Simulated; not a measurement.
# RuLuBa2O6, PBE +U with spin-orbit coupling: a self-consistent calculation at fixed positions

Program: an electronic-structure code (development build), plane waves with its own PAW datasets. The cell is a known structure type with other elements put in, at an estimated volume. It was generated, and needn't be a real material.

## Input

Lengths are in Å, energies in eV and positions fractional. Keys for the starting density, mixing and convergence are left out.

```yaml
crystal:
  lattice:
    - [0.0, 4.15493279, 4.15493279]
    - [4.15493279, 0.0, 4.15493279]
    - [4.15493279, 4.15493279, 0.0]
  atoms:
    - { symbol: Ru, position: [0.0, 0.0, 0.0] }
    - { symbol: Lu, position: [0.5, 0.5, 0.5] }
    - { symbol: Ba, position: [0.25, 0.25, 0.25] }
    - { symbol: Ba, position: [0.75, 0.75, 0.75] }
    - { symbol: O, position: [0.764745558, 0.235254442, 0.235254442] }
    - { symbol: O, position: [0.235254442, 0.764745558, 0.764745558] }
    - { symbol: O, position: [0.235254442, 0.764745558, 0.235254442] }
    - { symbol: O, position: [0.764745558, 0.235254442, 0.764745558] }
    - { symbol: O, position: [0.235254442, 0.235254442, 0.764745558] }
    - { symbol: O, position: [0.764745558, 0.764745558, 0.235254442] }
kpoints:
  mp_grid: { grid: [4, 4, 4], shift: [0.0, 0.0, 0.0] }
magnetization:
  noncollinear: true
  spin_orbit: true
scf:
  occupations: { method: fermi_dirac, width: 0.0369 }
hamiltonian:
  pseudopotentials: { kind: paw_fr }
  xc: pbe
  hubbard:
    projectors: all-electron-ortho-atomic
    sites: [{ species: Ru, l: d, u_eff: 3.12 }]
basis:
  ecutwfc: 420
```

## Result

- Free energy: -35949.2243 eV per cell, -3594.9224 eV per atom (its zero depends on the PAW datasets)
- Energy extrapolated to zero smearing: -35949.2091 eV per cell
- Valence electrons: 97
- k-points at the start of the run: 8
- Spin: spinor wavefunctions, with every site's spin moment under 0.01 μB

Electrons near each atom are the smooth valence density's integral over a sphere (radii in Å: Ru 1.40, Lu 1.40, Ba 1.40, O 0.95). The spheres may overlap, only waves up to 11 Å⁻¹ are summed, and the values aren't ionic charges.

| Atom | Electrons |
|---|---|
| Ru 1 | 15.91 |
| Lu 2 | 23.23 |
| Ba 3 | 7.37 |
| Ba 4 | 7.37 |
| O 5 | 5.69 |
| O 6 | 5.69 |
| O 7 | 5.69 |
| O 8 | 5.69 |
| O 9 | 5.69 |
| O 10 | 5.69 |

Eigenvalues of the Hubbard occupation matrices (spin and orbital together):

- Ru 1 4d: 0.44 0.44 0.45 0.45 0.45 0.45 0.88 0.88 0.88 0.88

Long-wave Fourier components of the smooth valence density, as its integral over the cell times exp(-iG·r), in electrons:

| h k l | d, Å | Re | Im |
|---|---|---|---|
| 0 0 1 | 4.798 | -5.34 | 0.00 |
| 0 1 0 | 4.798 | -5.34 | 0.00 |
| 1 0 0 | 4.798 | -5.34 | 0.00 |
| 1 1 1 | 4.798 | -5.34 | 0.00 |
| 0 1 1 | 4.155 | 31.6 | 0.00 |
| 1 0 1 | 4.155 | 31.6 | 0.00 |
| 1 1 0 | 4.155 | 31.6 | 0.00 |
| 1 2 1 | 2.938 | 24.2 | 0.00 |
| 2 1 1 | 2.938 | 24.2 | 0.00 |
| 0 1 -1 | 2.938 | 24.2 | 0.00 |
| 1 0 -1 | 2.938 | 24.2 | 0.00 |
| 1 1 2 | 2.938 | 24.2 | 0.00 |
| 1 -1 0 | 2.938 | 24.2 | 0.00 |
| 0 1 2 | 2.506 | -8.17 | 0.00 |

A later search on this cell and these settings reached a state 75 meV per atom lower, so the state above isn't the ground state.
